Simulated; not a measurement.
# In7Ca, r2SCAN: a self-consistent calculation at fixed positions

Program: an electronic-structure code (development build), plane waves with its own PAW datasets. The cell is a crystal's, with a point defect. It was generated, and needn't be a real material.

## Input

Lengths are in Å, energies in eV and positions fractional. Keys for the starting density, mixing and convergence are left out.

```yaml
crystal:
  lattice:
    - [-0.011506, 2.837399, 4.702863]
    - [5.696829, -0.022723, -0.000176]
    - [2.837198, 2.834781, -4.708256]
  atoms:
    - { symbol: In, position: [0.036863, 0.030573, 0.025879] }
    - { symbol: In, position: [0.972638, 0.023858, 0.486473] }
    - { symbol: In, position: [0.968723, 0.596232, 0.931457] }
    - { symbol: Ca, position: [0.00276, 0.502363, 0.467071] }
    - { symbol: In, position: [0.485061, 0.226155, 0.519114] }
    - { symbol: In, position: [0.510615, 0.263694, 0.006676] }
    - { symbol: In, position: [0.532354, 0.773157, 0.501366] }
    - { symbol: In, position: [0.437738, 0.815387, 0.99036] }
kpoints:
  mp_grid: { grid: [4, 4, 4], shift: [0.5, 0.0, 0.5] }
magnetization:
  spin_polarized: false
scf:
  occupations: { method: fermi_dirac, width: 0.041 }
  lower_state_search: "off"
hamiltonian:
  pseudopotentials: { kind: paw }
  xc: r2scan
basis:
  ecutwfc: 500
```

## Result

- Free energy: -41099.6949 eV per cell, -5137.4619 eV per atom (its zero depends on the PAW datasets)
- Energy extrapolated to zero smearing: -41099.6818 eV per cell
- Valence electrons: 101
- k-points at the start of the run: 32
- Spin: not polarised

Electrons near each atom are the smooth valence density's integral over a sphere (radii in Å: In 1.40, Ca 1.40). The spheres may overlap, only waves up to 11 Å⁻¹ are summed, and the values aren't ionic charges.

| Atom | Electrons |
|---|---|
| In 1 | 11.79 |
| In 2 | 11.87 |
| In 3 | 11.85 |
| Ca 4 | 8.81 |
| In 5 | 11.72 |
| In 6 | 11.75 |
| In 7 | 11.90 |
| In 8 | 11.82 |

Long-wave Fourier components of the smooth valence density, as its integral over the cell times exp(-iG·r), in electrons:

| h k l | d, Å | Re | Im |
|---|---|---|---|
| 0 1 0 | 4.932 | 10.4 | 1.65 |
| 0 1 1 | 4.903 | -2.84 | -0.04 |
| 0 0 1 | 4.869 | 1.73 | 1.67 |
| 1 0 0 | 4.861 | -2.10 | -0.85 |
| 1 0 -1 | 4.705 | 2.63 | -5.06 |
| 1 -1 -1 | 3.960 | -8.45 | -8.27 |
| 1 1 0 | 3.945 | -1.86 | 0.46 |
| 1 -1 0 | 3.122 | -1.41 | -5.79 |
| 1 1 1 | 3.100 | 2.14 | -4.87 |
| 1 1 -1 | 3.032 | 5.63 | 2.91 |
| 1 -1 -2 | 3.025 | -0.20 | 4.50 |
| 0 2 1 | 2.848 | 0.69 | -2.57 |
| 1 0 1 | 2.842 | 0.85 | -5.45 |
| 0 1 -1 | 2.829 | 1.73 | 5.53 |

This state isn't known to be the ground state.
